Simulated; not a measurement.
# K2NaAlF6, r2SCAN: a self-consistent calculation at fixed positions

Program: an electronic-structure code (development build), plane waves with its own PAW datasets. The cell is a known structure type with other elements put in, at an estimated volume, with no exact symmetry. It was generated, and needn't be a real material.

## Input

Lengths are in Å, energies in eV and positions fractional. Keys for the starting density, mixing and convergence are left out.

```yaml
crystal:
  lattice:
    - [0.0084166, 4.01758582, 4.01208007]
    - [4.00430542, 0.0093364, 4.01116128]
    - [4.00153399, 4.01389559, 0.01210683]
  atoms:
    - { symbol: K, position: [0.217004, 0.259584, 0.312554] }
    - { symbol: K, position: [0.780178, 0.72504, 0.730172] }
    - { symbol: Na, position: [0.529592, 0.524472, 0.442197] }
    - { symbol: Al, position: [0.011942, 0.995898, 0.014181] }
    - { symbol: F, position: [0.802936, 0.235754, 0.220573] }
    - { symbol: F, position: [0.208876, 0.812532, 0.24052] }
    - { symbol: F, position: [0.222076, 0.755083, 0.813992] }
    - { symbol: F, position: [0.771697, 0.234059, 0.772682] }
    - { symbol: F, position: [0.23314, 0.213962, 0.78048] }
    - { symbol: F, position: [0.740928, 0.77266, 0.281958] }
kpoints:
  mp_grid: { grid: [4, 4, 4], shift: [0.5, 0.5, 0.5] }
magnetization:
  spin_polarized: false
scf:
  occupations: { method: gaussian, width: 0.077 }
  lower_state_search: "off"
hamiltonian:
  pseudopotentials: { kind: paw }
  xc: r2scan
basis:
  ecutwfc: 500
```

## Result

- Free energy: -9988.8139 eV per cell, -998.8814 eV per atom (its zero depends on the PAW datasets)
- Energy extrapolated to zero smearing: -9988.8139 eV per cell
- Valence electrons: 72
- k-points at the start of the run: 32
- Spin: not polarised

Electrons near each atom are the smooth valence density's integral over a sphere (radii in Å: K 1.40, Na 1.40, Al 1.40, F 0.96). The spheres may overlap, only waves up to 11 Å⁻¹ are summed, and the values aren't ionic charges.

| Atom | Electrons |
|---|---|
| K 1 | 7.87 |
| K 2 | 7.87 |
| Na 3 | 8.90 |
| Al 4 | 4.80 |
| F 5 | 6.82 |
| F 6 | 6.85 |
| F 7 | 6.80 |
| F 8 | 6.77 |
| F 9 | 6.82 |
| F 10 | 6.80 |

Long-wave Fourier components of the smooth valence density, as the integral over the cell of the density times exp(-iG·r), in electrons:

| h k l | d, Å | Re | Im |
|---|---|---|---|
| 1 1 1 | 4.636 | 0.50 | -0.98 |
| 1 0 0 | 4.623 | 2.44 | 1.30 |
| 0 1 0 | 4.622 | -1.52 | 0.75 |
| 0 0 1 | 4.617 | -4.39 | -2.77 |
| 1 0 1 | 4.011 | 8.51 | -1.30 |
| 1 1 0 | 4.005 | 7.96 | -6.41 |
| 0 1 1 | 3.999 | 9.09 | -0.79 |
| 2 1 1 | 2.839 | 5.75 | -3.74 |
| 1 2 1 | 2.834 | 5.67 | -2.35 |
| 1 1 2 | 2.834 | 4.89 | 2.17 |
| 1 -1 0 | 2.830 | 6.85 | -1.11 |
| 0 1 -1 | 2.830 | 5.26 | -1.50 |
| 1 0 -1 | 2.826 | 5.46 | -4.35 |
| 2 1 2 | 2.421 | -7.38 | -1.44 |

This state isn't known to be the ground state.
